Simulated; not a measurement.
# SeTm, PBE: a self-consistent calculation at fixed positions

Program: an electronic-structure code (development build), plane waves with its own PAW datasets. The cell is a known structure type with other elements put in, at an estimated volume. It was generated, and needn't be a real material.

## Input

Lengths are in Å, energies in eV and positions fractional. Keys for the starting density, mixing and convergence are left out.

```yaml
crystal:
  lattice:
    - [0.0, 2.798397, 2.798397]
    - [2.798397, 0.0, 2.798397]
    - [2.798397, 2.798397, 0.0]
  atoms:
    - { symbol: Se, position: [0.5, 0.5, 0.5] }
    - { symbol: Tm, position: [0.0, 0.0, 0.0] }
kpoints:
  mp_grid: { grid: [6, 6, 6], shift: [0.0, 0.0, 0.0] }
magnetization:
  spin_polarized: false
scf:
  occupations: { method: fermi_dirac }
  lower_state_search: "off"
hamiltonian:
  pseudopotentials: { kind: paw }
  xc: pbe
basis:
  ecutwfc: 420
```

## Result

- Free energy: -18384.2840 eV per cell, -9192.1420 eV per atom (its zero depends on the PAW datasets)
- Energy extrapolated to zero smearing: -18384.1133 eV per cell
- Valence electrons: 39
- k-points at the start of the run: 16
- Spin: not polarised

Electrons near each atom are the smooth valence density's integral over a sphere (radii in Å: Se 1.40, Tm 1.40). The spheres may overlap, only waves up to 11 Å⁻¹ are summed, and the values aren't ionic charges.

| Atom | Electrons |
|---|---|
| Se 1 | 15.30 |
| Tm 2 | 21.00 |

Long-wave Fourier components of the smooth valence density, as its integral over the cell times exp(-iG·r), in electrons:

| h k l | d, Å | Re | Im |
|---|---|---|---|
| 0 1 0 | 3.231 | 5.01 | 0.00 |
| 1 0 0 | 3.231 | 5.01 | 0.00 |
| 0 0 1 | 3.231 | 5.01 | 0.00 |
| 1 1 1 | 3.231 | 5.01 | 0.00 |
| 0 1 1 | 2.798 | 25.6 | 0.00 |
| 1 0 1 | 2.798 | 25.6 | 0.00 |
| 1 1 0 | 2.798 | 25.6 | 0.00 |
| 0 1 -1 | 1.979 | 19.2 | 0.00 |
| 1 0 -1 | 1.979 | 19.2 | 0.00 |
| 1 1 2 | 1.979 | 19.2 | 0.00 |
| 1 2 1 | 1.979 | 19.2 | 0.00 |
| 1 -1 0 | 1.979 | 19.2 | 0.00 |
| 2 1 1 | 1.979 | 19.2 | 0.00 |
| 0 2 1 | 1.688 | 3.22 | 0.00 |

This state isn't known to be the ground state.
